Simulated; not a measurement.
# H, a composed functional: a self-consistent calculation at fixed positions

Program: an electronic-structure code (development build), plane waves with its own PAW datasets. The system is an isolated atom, molecule or cluster in a periodic box.

## Input

Lengths are in Å, energies in eV and positions fractional. Keys for the starting density, mixing and convergence are left out.

```yaml
crystal:
  lattice:
    - [9.066477, 0.0, 0.0]
    - [0.0, 9.239716, 0.0]
    - [0.0, 0.0, 8.687205]
  atoms:
    - { symbol: H, position: [0.5, 0.5, 0.5], spin: 1.0 }
kpoints:
  mp_grid: { grid: [1, 1, 1], shift: [0.0, 0.0, 0.0] }
magnetization:
  spin_polarized: true
scf:
  occupations: { method: gaussian, width: 0.0113 }
hamiltonian:
  pseudopotentials: { kind: paw }
  xc: { exchange: slater, correlation: pbe }
basis:
  ecutwfc: 420
```

## Result

- Free energy: -12.5916 eV per cell, -12.5916 eV per atom (its zero depends on the PAW datasets)
- Energy extrapolated to zero smearing: -12.5916 eV per cell
- Valence electrons: 1
- k-points at the start of the run: 1
- Spin: collinear
- Total spin moment of the cell: about 1.0 μB

Electrons near each atom are the smooth valence density's integral over a sphere (radii in Å: H 0.66). The spheres may overlap, only waves up to 11 Å⁻¹ are summed, and the values aren't ionic charges. The spin moments are the program's own, from other spheres that don't overlap.

| Atom | Electrons | Spin moment, μB |
|---|---|---|
| H 1 | 0.43 | 1.00 |

Long-wave Fourier components of the smooth valence density, as its integral over the cell times exp(-iG·r), in electrons:

| h k l | d, Å | Re | Im |
|---|---|---|---|
| 0 1 0 | 9.240 | -0.93 | 0.00 |
| 1 0 0 | 9.066 | -0.93 | 0.00 |
| 0 0 1 | 8.687 | -0.92 | 0.00 |
| 1 1 0 | 6.471 | 0.86 | 0.00 |
| 1 -1 0 | 6.471 | 0.86 | 0.00 |
| 0 1 1 | 6.329 | 0.86 | 0.00 |
| 0 1 -1 | 6.329 | 0.86 | 0.00 |
| 1 0 1 | 6.273 | 0.86 | 0.00 |
| 1 0 -1 | 6.273 | 0.86 | 0.00 |
| 1 1 1 | 5.190 | -0.80 | 0.00 |
| 1 1 -1 | 5.190 | -0.80 | 0.00 |
| 1 -1 1 | 5.190 | -0.80 | 0.00 |
| 1 -1 -1 | 5.190 | -0.80 | 0.00 |
| 0 2 0 | 4.620 | 0.76 | 0.00 |

This state isn't known to be the ground state.
